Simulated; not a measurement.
# SeCa, PBEsol: a self-consistent calculation at fixed positions

Program: an electronic-structure code (development build), plane waves with its own PAW datasets. The cell is a known structure type with other elements put in, at an estimated volume, with no exact symmetry. It was generated, and needn't be a real material.

## Input

Lengths are in Å, energies in eV and positions fractional. Keys for the starting density, mixing and convergence are left out.

```yaml
crystal:
  lattice:
    - [-0.04851555, 2.822759, 2.94368103]
    - [2.70728446, 0.00076732, 2.89439817]
    - [2.80980859, 2.87600125, -0.1017568]
  atoms:
    - { symbol: Se, position: [0.019431, 0.950172, 0.006039] }
    - { symbol: Ca, position: [0.504733, 0.459521, 0.532873] }
kpoints:
  mp_grid: { grid: [5, 6, 5], shift: [0.5, 0.0, 0.5] }
magnetization:
  spin_polarized: false
scf:
  occupations: { method: cold, width: 0.1482 }
  lower_state_search: "off"
hamiltonian:
  pseudopotentials: { kind: paw }
  xc: pbesol
basis:
  ecutwfc: 420
```

## Result

- Free energy: -7221.9031 eV per cell, -3610.9515 eV per atom (its zero depends on the PAW datasets)
- Energy extrapolated to zero smearing: -7221.9031 eV per cell
- Valence electrons: 26
- k-points at the start of the run: 76
- Spin: not polarised

Electrons near each atom are the smooth valence density's integral over a sphere (radii in Å: Se 1.40, Ca 1.40). The spheres may overlap, only waves up to 11 Å⁻¹ are summed, and the values aren't ionic charges.

| Atom | Electrons |
|---|---|
| Se 1 | 15.18 |
| Ca 2 | 8.55 |

Long-wave Fourier components of the smooth valence density, as its integral over the cell times exp(-iG·r), in electrons:

| h k l | d, Å | Re | Im |
|---|---|---|---|
| 0 0 1 | 3.406 | 5.79 | 0.83 |
| 1 0 0 | 3.322 | 5.51 | -1.25 |
| 1 1 1 | 3.251 | 5.39 | 1.66 |
| 0 1 0 | 3.246 | 5.16 | 2.04 |
| 1 1 0 | 2.966 | 16.1 | 3.31 |
| 1 0 1 | 2.848 | 15.7 | -2.94 |
| 0 1 1 | 2.780 | 15.2 | 3.08 |
| 1 0 -1 | 2.083 | 11.8 | -0.02 |
| 0 1 -1 | 2.072 | 10.9 | 4.44 |
| 2 1 1 | 2.037 | 11.6 | 0.20 |
| 1 1 2 | 2.008 | 11.2 | 0.23 |
| 1 2 1 | 1.977 | 10.2 | 4.39 |
| 1 -1 0 | 1.971 | 10.3 | -4.19 |
| 1 1 -1 | 1.810 | 4.00 | 0.29 |

This state isn't known to be the ground state.
